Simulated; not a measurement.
# Pt4Ba4, a composed functional: a self-consistent calculation at fixed positions

Program: an electronic-structure code (development build), plane waves with its own PAW datasets. The cell is a slab in vacuum. It was generated, and needn't be a real material.

## Input

Lengths are in Å, energies in eV and positions fractional. Keys for the starting density, mixing and convergence are left out.

```yaml
crystal:
  lattice:
    - [5.314925, 0.0, 0.0]
    - [-0.149461, -4.998405, 0.0]
    - [0.0, 0.0, 24.25049614]
  atoms:
    - { symbol: Pt, position: [0.975623, 0.388133, 0.47026561] }
    - { symbol: Pt, position: [0.908717, 0.854737, 0.64578071] }
    - { symbol: Pt, position: [0.46901, 0.386785, 0.46904958] }
    - { symbol: Pt, position: [0.425022, 0.905711, 0.64949171] }
    - { symbol: Ba, position: [0.245954, 0.408221, 0.35050829] }
    - { symbol: Ba, position: [0.225746, 0.897155, 0.53229032] }
    - { symbol: Ba, position: [0.745598, 0.906158, 0.41516936] }
    - { symbol: Ba, position: [0.706961, 0.39466, 0.58959619] }
kpoints:
  mp_grid: { grid: [4, 4, 1], shift: [0.5, 0.0, 0.0] }
magnetization:
  spin_polarized: false
scf:
  occupations: { method: fermi_dirac }
  lower_state_search: "off"
hamiltonian:
  pseudopotentials: { kind: paw }
  xc:
    exchange: { pbe: { weight: 1.0, kappa: 1.075, mu: 0.2795 } }
    correlation: pbe
efield:
  axis: 3
  dipole_correction: true
basis:
  ecutwfc: 420
```

## Result

- Free energy: -74564.1081 eV per cell, -9320.5135 eV per atom (its zero depends on the PAW datasets)
- Energy extrapolated to zero smearing: -74563.9881 eV per cell
- Valence electrons: 112
- k-points at the start of the run: 8
- Spin: not polarised

Electrons near each atom are the smooth valence density's integral over a sphere (radii in Å: Pt 1.40, Ba 1.40). The spheres may overlap, only waves up to 11 Å⁻¹ are summed, and the values aren't ionic charges.

| Atom | Electrons |
|---|---|
| Pt 1 | 17.07 |
| Pt 2 | 16.92 |
| Pt 3 | 17.07 |
| Pt 4 | 16.87 |
| Ba 5 | 7.37 |
| Ba 6 | 7.47 |
| Ba 7 | 7.45 |
| Ba 8 | 7.48 |

Long-wave Fourier components of the smooth valence density, as the integral over the cell of the density times exp(-iG·r), in electrons:

| h k l | d, Å | Re | Im |
|---|---|---|---|
| 0 0 1 | 24.250 | -88.6 | 16.2 |
| 0 0 2 | 12.125 | 36.7 | -15.6 |
| 0 0 3 | 8.084 | 5.39 | -4.44 |
| 0 0 4 | 6.063 | -13.3 | 30.0 |
| 1 0 0 | 5.313 | -1.47 | 0.65 |
| 1 0 1 | 5.189 | -4.41 | -2.63 |
| 1 0 -1 | 5.189 | 5.76 | 0.36 |
| 0 1 0 | 4.998 | -1.08 | 0.78 |
| 0 1 1 | 4.896 | -12.0 | 26.7 |
| 0 1 -1 | 4.896 | 26.4 | -15.8 |
| 1 0 2 | 4.866 | 6.11 | 2.73 |
| 1 0 -2 | 4.866 | -4.16 | -0.36 |
| 0 0 5 | 4.850 | -6.28 | -42.8 |
| 0 1 2 | 4.621 | 4.00 | -44.8 |

This state isn't known to be the ground state.
